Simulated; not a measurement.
# Ru3B2Ce, a composed functional: a self-consistent calculation at fixed positions

Program: an electronic-structure code (development build), plane waves with its own PAW datasets. The cell is strained, with displaced atoms. It was generated, and needn't be a real material.

## Input

Lengths are in Å, energies in eV and positions fractional. Keys for the starting density, mixing and convergence are left out.

```yaml
crystal:
  lattice:
    - [5.64360442, 0.00597928, 0.00843053]
    - [-2.816624, 4.90845126, -0.00715403]
    - [0.00456228, -0.00183638, 3.06013787]
  atoms:
    - { symbol: Ru, position: [0.5048947, 0.02099483, 0.5021239] }
    - { symbol: Ru, position: [0.49564779, 0.48641395, 0.52466182] }
    - { symbol: Ru, position: [0.98375995, 0.49488575, 0.48710021] }
    - { symbol: B, position: [0.34275217, 0.67238068, 0.99749482] }
    - { symbol: B, position: [0.68588701, 0.32861202, 0.98642437] }
    - { symbol: Ce, position: [0.99282679, 0.00635764, 0.99206951] }
kpoints:
  mp_grid: { grid: [4, 4, 6], shift: [0.0, 0.5, 0.5] }
magnetization:
  spin_polarized: false
scf:
  occupations: { method: fermi_dirac }
  lower_state_search: "off"
hamiltonian:
  pseudopotentials: { kind: paw }
  xc: { exchange: { rpbe: 0.61, rpw86: 0.39 }, correlation: pbe }
basis:
  ecutwfc: 420
```

## Result

- Free energy: -24621.1323 eV per cell, -4103.5221 eV per atom (its zero depends on the PAW datasets)
- Energy extrapolated to zero smearing: -24621.0292 eV per cell
- Valence electrons: 66
- k-points at the start of the run: 48
- Spin: not polarised

Electrons near each atom are the smooth valence density's integral over a sphere (radii in Å: Ru 1.40, B 1.15, Ce 1.40). The spheres may overlap, only waves up to 11 Å⁻¹ are summed, and the values aren't ionic charges.

| Atom | Electrons |
|---|---|
| Ru 1 | 15.40 |
| Ru 2 | 15.32 |
| Ru 3 | 15.42 |
| B 4 | 2.85 |
| B 5 | 3.23 |
| Ce 6 | 9.42 |

Long-wave Fourier components of the smooth valence density, as its integral over the cell times exp(-iG·r), in electrons:

| h k l | d, Å | Re | Im |
|---|---|---|---|
| 0 1 0 | 4.911 | -7.16 | -3.61 |
| 1 0 0 | 4.898 | -7.15 | 1.96 |
| 1 -1 0 | 4.889 | -7.40 | -2.09 |
| 0 0 1 | 3.060 | -21.7 | 1.26 |
| 1 1 0 | 2.835 | -2.58 | 1.05 |
| 1 -2 0 | 2.829 | -2.45 | -0.19 |
| 2 -1 0 | 2.822 | -2.71 | -0.60 |
| 0 1 -1 | 2.599 | 10.5 | 2.31 |
| 1 -1 1 | 2.598 | 10.6 | 4.23 |
| 1 0 1 | 2.598 | 10.7 | -2.59 |
| 0 1 1 | 2.596 | 10.8 | 1.54 |
| 1 0 -1 | 2.593 | 10.6 | 1.34 |
| 1 -1 -1 | 2.590 | 10.4 | 0.32 |
| 0 2 0 | 2.456 | 24.7 | -0.44 |

This state isn't known to be the ground state.
